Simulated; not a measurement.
# Re2Co3S2, r2SCAN with spin-orbit coupling: a self-consistent calculation at fixed positions

Program: an electronic-structure code (development build), plane waves with its own PAW datasets. The cell is a known structure type with other elements put in, then strained and with its atoms displaced. It was generated, and needn't be a real material.

## Input

Lengths are in Å, energies in eV and positions fractional. Keys for the starting density, mixing and convergence are left out.

```yaml
crystal:
  lattice:
    - [2.643035, -1.475914, -4.224742]
    - [0.141874, 3.00569, -4.156901]
    - [2.491105, 1.55202, 4.104797]
  atoms:
    - { symbol: Re, position: [0.997108, 0.985735, 0.968932] }
    - { symbol: Re, position: [0.511889, 0.501826, 0.493386] }
    - { symbol: Co, position: [0.508461, 0.972719, 0.485325] }
    - { symbol: Co, position: [0.018288, 0.487641, 0.50712] }
    - { symbol: Co, position: [0.005946, 0.997576, 0.512213] }
    - { symbol: S, position: [0.307499, 0.260742, 0.84244] }
    - { symbol: S, position: [0.690909, 0.704576, 0.118061] }
kpoints:
  mp_grid: { grid: [4, 4, 4], shift: [0.5, 0.5, 0.0] }
magnetization:
  noncollinear: true
  spin_orbit: true
scf:
  occupations: { method: fermi_dirac }
hamiltonian:
  pseudopotentials: { kind: paw_fr }
  xc: r2scan
basis:
  ecutwfc: 500
```

## Result

- Free energy: -38909.0411 eV per cell, -5558.4344 eV per atom (its zero depends on the PAW datasets)
- Energy extrapolated to zero smearing: -38908.8613 eV per cell
- Valence electrons: 93
- k-points at the start of the run: 32
- Spin: spinor wavefunctions, with every site's spin moment under 0.01 μB

Electrons near each atom are the smooth valence density's integral over a sphere (radii in Å: Re 1.40, Co 1.39, S 1.32). The spheres may overlap, only waves up to 11 Å⁻¹ are summed, and the values aren't ionic charges.

| Atom | Electrons |
|---|---|
| Re 1 | 13.42 |
| Re 2 | 13.48 |
| Co 3 | 17.73 |
| Co 4 | 17.62 |
| Co 5 | 17.47 |
| S 6 | 5.90 |
| S 7 | 5.65 |

Long-wave Fourier components of the smooth valence density, as its integral over the cell times exp(-iG·r), in electrons:

| h k l | d, Å | Re | Im |
|---|---|---|---|
| 0 1 0 | 4.242 | 12.9 | 2.53 |
| 1 0 0 | 4.210 | 11.6 | -0.45 |
| 0 0 1 | 4.196 | -38.5 | 2.74 |
| 1 1 -1 | 4.159 | 13.2 | 0.14 |
| 1 1 0 | 3.729 | 0.16 | -1.89 |
| 1 0 -1 | 3.667 | -0.76 | -3.72 |
| 0 1 -1 | 3.528 | -0.17 | -2.10 |
| 0 1 1 | 2.631 | 4.83 | 0.82 |
| 2 1 -1 | 2.598 | 5.65 | -3.04 |
| 1 -1 0 | 2.564 | 6.01 | 2.93 |
| 1 0 1 | 2.564 | 3.81 | 5.12 |
| 1 2 -1 | 2.561 | 5.45 | -0.09 |
| 1 1 -2 | 2.521 | 3.64 | -1.71 |
| 1 2 0 | 2.244 | 12.5 | -0.65 |

A later search on this cell and these settings reached a lower state, so the state above isn't the ground state.
